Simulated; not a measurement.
# Hg3Sr3O6, RPBE: a self-consistent calculation at fixed positions

Program: an electronic-structure code (development build), plane waves with its own PAW datasets. The cell is strained, with displaced atoms. It was generated, and needn't be a real material.

## Input

Lengths are in Å, energies in eV and positions fractional. Keys for the starting density, mixing and convergence are left out.

```yaml
crystal:
  lattice:
    - [3.757472, 0.007834, -0.009948]
    - [-1.871952, 3.247793, 0.00101]
    - [-0.049286, -0.022679, 18.52434]
  atoms:
    - { symbol: Hg, position: [0.388636, 0.006233, 0.668266] }
    - { symbol: Hg, position: [0.001812, 0.375592, 0.335219] }
    - { symbol: Hg, position: [0.617628, 0.617276, 0.00416] }
    - { symbol: Sr, position: [0.36227, 0.006371, 0.168076] }
    - { symbol: Sr, position: [0.051506, 0.413434, 0.832689] }
    - { symbol: Sr, position: [0.647383, 0.621396, 0.503605] }
    - { symbol: O, position: [0.609476, 0.602115, 0.114542] }
    - { symbol: O, position: [0.381038, 0.043851, 0.765974] }
    - { symbol: O, position: [0.000155, 0.368529, 0.433586] }
    - { symbol: O, position: [0.600935, 0.610366, 0.903727] }
    - { symbol: O, position: [0.000476, 0.366235, 0.226432] }
    - { symbol: O, position: [0.347427, 0.98657, 0.561702] }
kpoints:
  mp_grid: { grid: [6, 6, 1], shift: [0.0, 0.5, 0.0] }
magnetization:
  spin_polarized: false
scf:
  occupations: { method: fermi_dirac }
  lower_state_search: "off"
hamiltonian:
  pseudopotentials: { kind: paw }
  xc: rpbe
basis:
  ecutwfc: 420
```

## Result

- Free energy: -55555.5373 eV per cell, -4629.6281 eV per atom (its zero depends on the PAW datasets)
- Energy extrapolated to zero smearing: -55555.5372 eV per cell
- Valence electrons: 126
- k-points at the start of the run: 18
- Spin: not polarised

Electrons near each atom are the smooth valence density's integral over a sphere (radii in Å: Hg 1.40, Sr 1.40, O 0.95). The spheres may overlap, only waves up to 11 Å⁻¹ are summed, and the values aren't ionic charges.

| Atom | Electrons |
|---|---|
| Hg 1 | 19.12 |
| Hg 2 | 19.06 |
| Hg 3 | 18.95 |
| Sr 4 | 8.33 |
| Sr 5 | 8.20 |
| Sr 6 | 8.21 |
| O 7 | 5.67 |
| O 8 | 5.79 |
| O 9 | 5.78 |
| O 10 | 5.76 |
| O 11 | 5.67 |
| O 12 | 5.70 |

Long-wave Fourier components of the smooth valence density, as the integral over the cell of the density times exp(-iG·r), in electrons:

| h k l | d, Å | Re | Im |
|---|---|---|---|
| 0 0 1 | 18.524 | -0.25 | -0.84 |
| 0 0 2 | 9.262 | -0.58 | -1.61 |
| 0 0 3 | 6.175 | 15.7 | -1.52 |
| 0 0 4 | 4.631 | -0.13 | 1.60 |
| 0 0 5 | 3.705 | 0.98 | 3.37 |
| 1 0 0 | 3.259 | -12.5 | -2.52 |
| 0 1 0 | 3.252 | -13.5 | -2.31 |
| 1 -1 0 | 3.248 | -9.71 | -1.07 |
| 1 0 -1 | 3.213 | -25.4 | 37.8 |
| 1 0 1 | 3.207 | -4.60 | -9.54 |
| 0 1 -1 | 3.204 | -5.82 | -6.92 |
| 0 1 1 | 3.201 | -23.5 | 38.1 |
| 1 -1 -1 | 3.201 | 7.97 | 1.14 |
| 1 -1 1 | 3.197 | 45.7 | 0.17 |

This state isn't known to be the ground state.
